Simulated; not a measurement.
# PIn2, PBE: a self-consistent calculation at fixed positions

Program: an electronic-structure code (development build), plane waves with its own PAW datasets. The cell is a known structure type with other elements put in, then strained and with its atoms displaced. It was generated, and needn't be a real material.

## Input

Lengths are in Å, energies in eV and positions fractional. Keys for the starting density, mixing and convergence are left out.

```yaml
crystal:
  lattice:
    - [0.027562, 3.289066, 3.225652]
    - [3.248122, 0.015584, 3.23763]
    - [3.168353, 3.221275, 0.095354]
  atoms:
    - { symbol: P, position: [0.028784, 0.966426, 0.986294] }
    - { symbol: In, position: [0.262929, 0.273942, 0.219045] }
    - { symbol: In, position: [0.782996, 0.731453, 0.748684] }
kpoints:
  mp_grid: { grid: [5, 5, 5], shift: [0.0, 0.5, 0.5] }
magnetization:
  spin_polarized: false
scf:
  occupations: { method: fermi_dirac }
  lower_state_search: "off"
hamiltonian:
  pseudopotentials: { kind: paw }
  xc: pbe
basis:
  ecutwfc: 420
```

## Result

- Free energy: -11950.4784 eV per cell, -3983.4928 eV per atom (its zero depends on the PAW datasets)
- Energy extrapolated to zero smearing: -11950.4618 eV per cell
- Valence electrons: 31
- k-points at the start of the run: 63
- Spin: not polarised

Electrons near each atom are the smooth valence density's integral over a sphere (radii in Å: P 1.39, In 1.40). The spheres may overlap, only waves up to 11 Å⁻¹ are summed, and the values aren't ionic charges.

| Atom | Electrons |
|---|---|
| P 1 | 4.50 |
| In 2 | 11.53 |
| In 3 | 11.52 |

Long-wave Fourier components of the smooth valence density, as its integral over the cell times exp(-iG·r), in electrons:

| h k l | d, Å | Re | Im |
|---|---|---|---|
| 1 1 1 | 3.758 | 2.20 | 0.33 |
| 0 1 0 | 3.734 | 0.19 | 0.59 |
| 1 0 0 | 3.713 | 3.64 | -0.62 |
| 0 0 1 | 3.611 | 4.09 | 0.38 |
| 1 0 1 | 3.246 | -13.8 | 0.49 |
| 0 1 1 | 3.193 | -13.9 | -0.76 |
| 1 1 0 | 3.182 | -13.6 | 2.59 |
| 2 1 1 | 2.303 | 11.9 | -2.35 |
| 1 -1 0 | 2.296 | 11.8 | -1.72 |
| 1 2 1 | 2.293 | 12.0 | -0.61 |
| 1 1 2 | 2.257 | 11.8 | 0.60 |
| 0 1 -1 | 2.243 | 11.3 | -1.18 |
| 1 0 -1 | 2.216 | 11.2 | -2.82 |
| 2 0 1 | 1.968 | -1.77 | 0.31 |

This state isn't known to be the ground state.
